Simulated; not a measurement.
# O6Ge2Cu2, PBEsol with on-site exact exchange: a self-consistent calculation at fixed positions

Program: an electronic-structure code (development build), plane waves with its own PAW datasets. The cell is strained, with displaced atoms. It was generated, and needn't be a real material.

## Input

Lengths are in Å, energies in eV and positions fractional. Keys for the starting density, mixing and convergence are left out.

```yaml
crystal:
  lattice:
    - [4.717067, -0.013255, -0.006347]
    - [-0.023341, 8.306005, 0.049227]
    - [-0.003881, 0.017093, 2.892771]
  atoms:
    - { symbol: O, position: [0.848435, 0.241223, 0.037152] }
    - { symbol: O, position: [0.155847, 0.761349, 0.054478] }
    - { symbol: O, position: [0.279773, 0.086694, 0.497612] }
    - { symbol: O, position: [0.733169, 0.916169, 0.519173] }
    - { symbol: O, position: [0.284853, 0.419158, 0.514355] }
    - { symbol: O, position: [0.724347, 0.589235, 0.490664] }
    - { symbol: Ge, position: [0.094955, 0.234877, 0.474843] }
    - { symbol: Ge, position: [0.911936, 0.739546, 0.493919] }
    - { symbol: Cu, position: [0.46461, 0.006424, 0.986863] }
    - { symbol: Cu, position: [0.474946, 0.488778, 0.970258] }
kpoints:
  mp_grid: { grid: [4, 2, 6], shift: [0.5, 0.5, 0.5] }
magnetization:
  spin_polarized: true
scf:
  occupations: { method: fermi_dirac }
hamiltonian:
  pseudopotentials: { kind: paw }
  xc: pbesol
  hubbard:
    projectors: all-electron-ortho-atomic
    sites: [{ species: Cu, l: d, exx: { coeff: 0.19 } }]
basis:
  ecutwfc: 420
```

## Result

- Free energy: -25026.9257 eV per cell, -2502.6926 eV per atom (its zero depends on the PAW datasets)
- Energy extrapolated to zero smearing: -25026.9256 eV per cell
- Valence electrons: 102
- k-points at the start of the run: 24
- Spin: collinear
- Total spin moment of the cell: about 0.0 μB

Electrons near each atom are the smooth valence density's integral over a sphere (radii in Å: O 0.95, Ge 1.40, Cu 1.40). The spheres may overlap, only waves up to 11 Å⁻¹ are summed, and the values aren't ionic charges. The spin moments are the program's own, from other spheres that don't overlap.

| Atom | Electrons | Spin moment, μB |
|---|---|---|
| O 1 | 5.72 | 0.00 |
| O 2 | 5.73 | 0.00 |
| O 3 | 6.11 | 0.07 |
| O 4 | 5.77 | 0.12 |
| O 5 | 5.87 | -0.10 |
| O 6 | 5.97 | -0.07 |
| Ge 7 | 15.70 | 0.00 |
| Ge 8 | 15.83 | 0.00 |
| Cu 9 | 19.19 | 0.71 |
| Cu 10 | 19.42 | -0.70 |

Long-wave Fourier components of the smooth valence density, as the integral over the cell of the density times exp(-iG·r), in electrons:

| h k l | d, Å | Re | Im |
|---|---|---|---|
| 0 1 0 | 8.306 | 1.15 | -1.75 |
| 1 0 0 | 4.717 | -10.8 | -6.56 |
| 0 2 0 | 4.153 | 10.1 | -2.69 |
| 1 -1 0 | 4.112 | 15.2 | -4.09 |
| 1 1 0 | 4.092 | -12.8 | 0.39 |
| 1 -2 0 | 3.126 | -51.6 | -2.09 |
| 1 2 0 | 3.108 | -50.4 | -8.54 |
| 0 0 1 | 2.893 | 0.42 | 0.07 |
| 0 3 0 | 2.768 | -2.17 | -4.80 |
| 0 1 1 | 2.742 | 0.12 | -3.32 |
| 0 1 -1 | 2.722 | 0.86 | -0.45 |
| 1 0 -1 | 2.469 | -32.5 | 1.53 |
| 1 0 1 | 2.463 | -33.0 | -10.8 |
| 1 -3 0 | 2.393 | 11.3 | -2.21 |

This state isn't known to be the ground state.
